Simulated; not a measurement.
# Rh2Ni2Ge2H2, PBE: a self-consistent calculation at fixed positions

Program: an electronic-structure code (development build), plane waves with its own PAW datasets. The cell is a known structure type with other elements put in, then strained and with its atoms displaced. It was generated, and needn't be a real material.

## Input

Lengths are in Å, energies in eV and positions fractional. Keys for the starting density, mixing and convergence are left out.

```yaml
crystal:
  lattice:
    - [3.718745, 0.003575, -0.000931]
    - [0.003575, 3.71837, -0.001297]
    - [-0.001806, -0.002515, 7.209215]
  atoms:
    - { symbol: Rh, position: [0.269821, 0.24626, 0.140862] }
    - { symbol: Rh, position: [0.744173, 0.742718, 0.845012] }
    - { symbol: Ni, position: [0.761952, 0.269972, 0.504615] }
    - { symbol: Ni, position: [0.246079, 0.763599, 0.497391] }
    - { symbol: Ge, position: [0.230136, 0.223394, 0.661955] }
    - { symbol: Ge, position: [0.755223, 0.728831, 0.340197] }
    - { symbol: H, position: [0.738552, 0.272208, 0.003815] }
    - { symbol: H, position: [0.26786, 0.742979, 0.002077] }
kpoints:
  mp_grid: { grid: [5, 5, 3], shift: [0.0, 0.0, 0.5] }
magnetization:
  spin_polarized: false
scf:
  occupations: { method: fermi_dirac }
  lower_state_search: "off"
hamiltonian:
  pseudopotentials: { kind: paw }
  xc: pbe
basis:
  ecutwfc: 420
```

## Result

- Free energy: -33104.7252 eV per cell, -4138.0906 eV per atom (its zero depends on the PAW datasets)
- Energy extrapolated to zero smearing: -33104.6857 eV per cell
- Valence electrons: 100
- k-points at the start of the run: 38
- Spin: not polarised

Electrons near each atom are the smooth valence density's integral over a sphere (radii in Å: Rh 1.40, Ni 1.38, Ge 1.40, H 0.66). The spheres may overlap, only waves up to 11 Å⁻¹ are summed, and the values aren't ionic charges.

| Atom | Electrons |
|---|---|
| Rh 1 | 15.92 |
| Rh 2 | 15.91 |
| Ni 3 | 18.48 |
| Ni 4 | 18.45 |
| Ge 5 | 13.63 |
| Ge 6 | 13.59 |
| H 7 | 0.55 |
| H 8 | 0.55 |

Long-wave Fourier components of the smooth valence density, as its integral over the cell times exp(-iG·r), in electrons:

| h k l | d, Å | Re | Im |
|---|---|---|---|
| 0 0 1 | 7.209 | -27.3 | 1.10 |
| 1 0 0 | 3.719 | 1.03 | 0.13 |
| 0 1 0 | 3.718 | -0.65 | 0.11 |
| 0 0 2 | 3.605 | 14.8 | -0.92 |
| 0 1 -1 | 3.306 | 1.01 | -2.89 |
| 1 0 -1 | 3.306 | -1.63 | -2.47 |
| 1 0 1 | 3.304 | -5.51 | 0.71 |
| 0 1 1 | 3.304 | -0.70 | 0.83 |
| 1 1 0 | 2.632 | -9.94 | -6.70 |
| 1 -1 0 | 2.627 | 10.0 | -5.43 |
| 0 1 -2 | 2.589 | 34.0 | 1.54 |
| 1 0 -2 | 2.589 | 33.3 | -1.53 |
| 1 0 2 | 2.588 | -31.4 | -1.40 |
| 0 1 2 | 2.587 | -35.3 | -4.20 |

This state isn't known to be the ground state.
